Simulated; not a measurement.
# Pd4Cl7, a composed functional: a self-consistent calculation at fixed positions

Program: an electronic-structure code (development build), plane waves with its own PAW datasets. The cell is a crystal's, with a point defect. It was generated, and needn't be a real material.

## Input

Lengths are in Å, energies in eV and positions fractional. Keys for the starting density, mixing and convergence are left out.

```yaml
crystal:
  lattice:
    - [3.883438, 0.054949, 0.019548]
    - [0.096342, 6.905631, 0.088429]
    - [0.056438, 0.145616, 10.998607]
  atoms:
    - { symbol: Pd, position: [0.030478, 0.251713, 0.001919] }
    - { symbol: Pd, position: [0.996888, 0.744603, 0.997995] }
    - { symbol: Pd, position: [0.504339, 0.990236, 0.495576] }
    - { symbol: Pd, position: [0.518163, 0.49965, 0.50137] }
    - { symbol: Cl, position: [0.176512, 0.995691, 0.129157] }
    - { symbol: Cl, position: [0.172828, 0.492882, 0.137706] }
    - { symbol: Cl, position: [0.342153, 0.249491, 0.632069] }
    - { symbol: Cl, position: [0.346803, 0.72985, 0.633966] }
    - { symbol: Cl, position: [0.673908, 0.251031, 0.3722] }
    - { symbol: Cl, position: [0.668917, 0.740169, 0.373242] }
    - { symbol: Cl, position: [0.793519, 0.503016, 0.875497] }
kpoints:
  mp_grid: { grid: [5, 3, 2], shift: [0.0, 0.5, 0.0] }
magnetization:
  spin_polarized: false
scf:
  occupations: { method: fermi_dirac }
  lower_state_search: "off"
hamiltonian:
  pseudopotentials: { kind: paw }
  xc: { exchange: { rpw86: 0.88, pbe: 0.12 }, correlation: pbe }
basis:
  ecutwfc: 420
```

## Result

- Free energy: -35704.9613 eV per cell, -3245.9056 eV per atom (its zero depends on the PAW datasets)
- Energy extrapolated to zero smearing: -35704.8769 eV per cell
- Valence electrons: 121
- k-points at the start of the run: 16
- Spin: not polarised

Electrons near each atom are the smooth valence density's integral over a sphere (radii in Å: Pd 1.40, Cl 1.28). The spheres may overlap, only waves up to 11 Å⁻¹ are summed, and the values aren't ionic charges.

| Atom | Electrons |
|---|---|
| Pd 1 | 17.17 |
| Pd 2 | 17.10 |
| Pd 3 | 17.24 |
| Pd 4 | 17.45 |
| Cl 5 | 6.22 |
| Cl 6 | 6.18 |
| Cl 7 | 6.20 |
| Cl 8 | 6.24 |
| Cl 9 | 6.23 |
| Cl 10 | 6.30 |
| Cl 11 | 6.23 |

Long-wave Fourier components of the smooth valence density, as its integral over the cell times exp(-iG·r), in electrons:

| h k l | d, Å | Re | Im |
|---|---|---|---|
| 0 0 1 | 10.995 | -4.56 | -5.20 |
| 0 1 0 | 6.902 | -8.13 | 0.89 |
| 0 1 1 | 5.915 | -4.45 | -5.65 |
| 0 1 -1 | 5.779 | -3.28 | 3.91 |
| 0 0 2 | 5.498 | 59.4 | -5.04 |
| 0 1 2 | 4.355 | -1.11 | -3.01 |
| 0 1 -2 | 4.247 | 0.85 | 4.60 |
| 1 0 0 | 3.882 | -4.15 | -3.65 |
| 1 0 1 | 3.672 | 63.9 | -9.34 |
| 0 0 3 | 3.665 | 3.42 | -3.57 |
| 1 0 -1 | 3.650 | 59.6 | -4.29 |
| 0 2 0 | 3.451 | -4.15 | -0.07 |
| 1 1 0 | 3.425 | -4.26 | -5.59 |
| 1 -1 0 | 3.344 | 1.40 | -4.05 |

This state isn't known to be the ground state.
